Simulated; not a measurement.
# YbS4Cu2Ge, a composed functional: a self-consistent calculation at fixed positions

Program: an electronic-structure code (development build), plane waves with its own PAW datasets. The cell is a known structure type with other elements put in, at an estimated volume. It was generated, and needn't be a real material.

## Input

Lengths are in Å, energies in eV and positions fractional. Keys for the starting density, mixing and convergence are left out.

```yaml
crystal:
  lattice:
    - [0.0, 5.40440612, 0.0]
    - [5.40440612, 0.0, 0.0]
    - [2.70220306, 2.70220306, -5.34291942]
  atoms:
    - { symbol: Yb, position: [0.0, 0.0, 0.0] }
    - { symbol: S, position: [0.387, 0.387, 0.736] }
    - { symbol: S, position: [0.613, 0.123, 0.264] }
    - { symbol: S, position: [0.877, 0.877, 0.736] }
    - { symbol: S, position: [0.123, 0.613, 0.264] }
    - { symbol: Cu, position: [0.75, 0.25, 0.5] }
    - { symbol: Cu, position: [0.25, 0.75, 0.5] }
    - { symbol: Ge, position: [0.5, 0.5, 0.0] }
kpoints:
  mp_grid: { grid: [4, 4, 4], shift: [0.0, 0.0, 0.5] }
magnetization:
  spin_polarized: false
scf:
  occupations: { method: fermi_dirac, width: 0.0589 }
  lower_state_search: standard
hamiltonian:
  pseudopotentials: { kind: paw }
  xc: { exchange: r2scan, correlation: pbe }
basis:
  ecutwfc: 500
```

## Result

- Free energy: -34996.4233 eV per cell, -4374.5529 eV per atom (its zero depends on the PAW datasets)
- Energy extrapolated to zero smearing: -34996.4026 eV per cell
- Valence electrons: 100
- k-points at the start of the run: 11
- Spin: not polarised

Electrons near each atom are the smooth valence density's integral over a sphere (radii in Å: Yb 1.40, S 1.32, Cu 1.40, Ge 1.40). The spheres may overlap, only waves up to 11 Å⁻¹ are summed, and the values aren't ionic charges.

| Atom | Electrons |
|---|---|
| Yb 1 | 22.54 |
| S 2 | 5.59 |
| S 3 | 5.59 |
| S 4 | 5.59 |
| S 5 | 5.59 |
| Cu 6 | 18.81 |
| Cu 7 | 18.81 |
| Ge 8 | 13.01 |

Long-wave Fourier components of the smooth valence density, as its integral over the cell times exp(-iG·r), in electrons:

| h k l | d, Å | Re | Im |
|---|---|---|---|
| 0 0 1 | 5.343 | -3.38 | 0.00 |
| 0 1 0 | 4.823 | 8.17 | 0.00 |
| 0 1 1 | 4.823 | 8.17 | 0.00 |
| 1 0 0 | 4.823 | 8.17 | 0.00 |
| 1 0 1 | 4.823 | 8.17 | 0.00 |
| 1 1 1 | 3.821 | -2.62 | 0.00 |
| 1 -1 0 | 3.821 | -2.62 | 0.00 |
| 1 1 0 | 3.108 | 56.2 | 11.3 |
| 1 1 2 | 3.108 | 56.2 | -11.3 |
| 1 -1 1 | 3.108 | 56.2 | 11.3 |
| 1 -1 -1 | 3.108 | 56.2 | -11.3 |
| 0 1 2 | 2.974 | 7.25 | 0.00 |
| 0 1 -1 | 2.974 | 7.25 | 0.00 |
| 1 0 2 | 2.974 | 7.25 | 0.00 |

This state isn't known to be the ground state.
